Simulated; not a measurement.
# Co6MgP4, PBE: a self-consistent calculation at fixed positions

Program: an electronic-structure code (development build), plane waves with its own PAW datasets. The cell matches entry 1531398 of the Crystallography Open Database, at 0.993 times its volume per atom.

## Input

Lengths are in Å, energies in eV and positions fractional. Keys for the starting density, mixing and convergence are left out.

```yaml
crystal:
  lattice:
    - [3.296728, 5.710098, 0.0]
    - [-3.296728, 5.710098, 0.0]
    - [0.0, 0.0, 3.37205]
  atoms:
    - { symbol: Co, position: [0.5355, 0.929, 0.0] }
    - { symbol: Co, position: [0.929, 0.5355, 0.0] }
    - { symbol: Co, position: [0.5355, 0.5355, 0.0] }
    - { symbol: Co, position: [0.1996, 0.6008, 0.5] }
    - { symbol: Co, position: [0.6008, 0.1996, 0.5] }
    - { symbol: Co, position: [0.1996, 0.1996, 0.5] }
    - { symbol: Mg, position: [0.0, 0.0, 0.0] }
    - { symbol: P, position: [0.8151, 0.3698, 0.5] }
    - { symbol: P, position: [0.3698, 0.8151, 0.5] }
    - { symbol: P, position: [0.8151, 0.8151, 0.5] }
    - { symbol: P, position: [0.3333, 0.3334, 0.0] }
kpoints:
  mp_grid: { grid: [3, 3, 5], shift: [0.0, 0.0, 0.0] }
magnetization:
  spin_polarized: false
scf:
  occupations: { method: fermi_dirac }
  lower_state_search: "off"
hamiltonian:
  pseudopotentials: { kind: paw }
  xc: pbe
basis:
  ecutwfc: 420
```

## Result

- Free energy: -35710.5538 eV per cell, -3246.4140 eV per atom (its zero depends on the PAW datasets)
- Energy extrapolated to zero smearing: -35710.4389 eV per cell
- Valence electrons: 132
- k-points at the start of the run: 12
- Spin: not polarised

Electrons near each atom are the smooth valence density's integral over a sphere (radii in Å: Co 1.39, Mg 1.40, P 1.39). The spheres may overlap, only waves up to 11 Å⁻¹ are summed, and the values aren't ionic charges.

| Atom | Electrons |
|---|---|
| Co 1 | 17.31 |
| Co 2 | 17.31 |
| Co 3 | 17.31 |
| Co 4 | 17.43 |
| Co 5 | 17.43 |
| Co 6 | 17.43 |
| Mg 7 | 9.05 |
| P 8 | 5.18 |
| P 9 | 5.18 |
| P 10 | 5.18 |
| P 11 | 5.48 |

Long-wave Fourier components of the smooth valence density, as its integral over the cell times exp(-iG·r), in electrons:

| h k l | d, Å | Re | Im |
|---|---|---|---|
| 0 1 0 | 5.710 | -11.7 | -5.83 |
| 1 0 0 | 5.710 | -11.7 | -5.84 |
| 1 1 0 | 5.710 | -11.7 | 5.84 |
| 0 0 1 | 3.372 | 2.98 | 0.00 |
| 1 -1 0 | 3.297 | -8.22 | 0.00 |
| 1 2 0 | 3.297 | -8.22 | 0.00 |
| 2 1 0 | 3.297 | -8.22 | 0.00 |
| 0 1 1 | 2.904 | -4.86 | 23.9 |
| 0 1 -1 | 2.904 | -4.86 | 23.9 |
| 1 0 1 | 2.904 | -4.86 | 23.9 |
| 1 0 -1 | 2.904 | -4.86 | 23.9 |
| 1 1 1 | 2.904 | -4.86 | -23.9 |
| 1 1 -1 | 2.904 | -4.86 | -23.9 |
| 0 2 0 | 2.855 | 17.6 | -22.2 |

This state isn't known to be the ground state.
